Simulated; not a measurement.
# Sn2Zr6, r2SCAN: a self-consistent calculation at fixed positions

Program: an electronic-structure code (development build), plane waves with its own PAW datasets. The cell is a known structure type with other elements put in, at an estimated volume, with no exact symmetry. It was generated, and needn't be a real material.

## Input

Lengths are in Å, energies in eV and positions fractional. Keys for the starting density, mixing and convergence are left out.

```yaml
crystal:
  lattice:
    - [5.54573191, 0.00144913, 0.00271762]
    - [0.00144913, 5.54227393, -0.00059722]
    - [0.00271762, -0.00059722, 5.54815832]
  atoms:
    - { symbol: Sn, position: [0.976629, 0.963722, 0.026305] }
    - { symbol: Sn, position: [0.51043, 0.477342, 0.529286] }
    - { symbol: Zr, position: [0.269315, 0.022774, 0.503394] }
    - { symbol: Zr, position: [0.48801, 0.765273, 0.004613] }
    - { symbol: Zr, position: [0.74396, 0.02107, 0.433295] }
    - { symbol: Zr, position: [0.51211, 0.261801, 0.992744] }
    - { symbol: Zr, position: [0.008491, 0.487431, 0.739324] }
    - { symbol: Zr, position: [0.983326, 0.529375, 0.236925] }
kpoints:
  mp_grid: { grid: [3, 3, 3], shift: [0.0, 0.0, 0.0] }
magnetization:
  spin_polarized: false
scf:
  occupations: { method: gaussian, width: 0.0385 }
  lower_state_search: "off"
hamiltonian:
  pseudopotentials: { kind: paw }
  xc: r2scan
basis:
  ecutwfc: 500
```

## Result

- Free energy: -37248.5830 eV per cell, -4656.0729 eV per atom (its zero depends on the PAW datasets)
- Energy extrapolated to zero smearing: -37248.5785 eV per cell
- Valence electrons: 100
- k-points at the start of the run: 14
- Spin: not polarised

Electrons near each atom are the smooth valence density's integral over a sphere (radii in Å: Sn 1.40, Zr 1.40). The spheres may overlap, only waves up to 11 Å⁻¹ are summed, and the values aren't ionic charges.

| Atom | Electrons |
|---|---|
| Sn 1 | 12.63 |
| Sn 2 | 12.57 |
| Zr 3 | 10.16 |
| Zr 4 | 10.19 |
| Zr 5 | 10.31 |
| Zr 6 | 10.21 |
| Zr 7 | 10.13 |
| Zr 8 | 10.22 |

Long-wave Fourier components of the smooth valence density, as its integral over the cell times exp(-iG·r), in electrons:

| h k l | d, Å | Re | Im |
|---|---|---|---|
| 0 0 1 | 5.548 | 1.01 | -3.34 |
| 1 0 0 | 5.546 | -1.64 | 3.08 |
| 0 1 0 | 5.542 | 0.05 | -0.67 |
| 1 0 1 | 3.924 | 10.1 | -1.95 |
| 0 1 -1 | 3.921 | 1.77 | 12.4 |
| 1 1 0 | 3.921 | 3.46 | 5.07 |
| 0 1 1 | 3.921 | 7.52 | -0.72 |
| 1 0 -1 | 3.920 | 0.68 | 5.00 |
| 1 -1 0 | 3.919 | 2.11 | -4.32 |
| 1 1 1 | 3.203 | 4.63 | 2.83 |
| 1 -1 1 | 3.202 | 0.56 | 1.80 |
| 1 1 -1 | 3.201 | -2.02 | 2.79 |
| 1 -1 -1 | 3.200 | -0.90 | 0.97 |
| 0 0 2 | 2.774 | 23.6 | -2.82 |

This state isn't known to be the ground state.
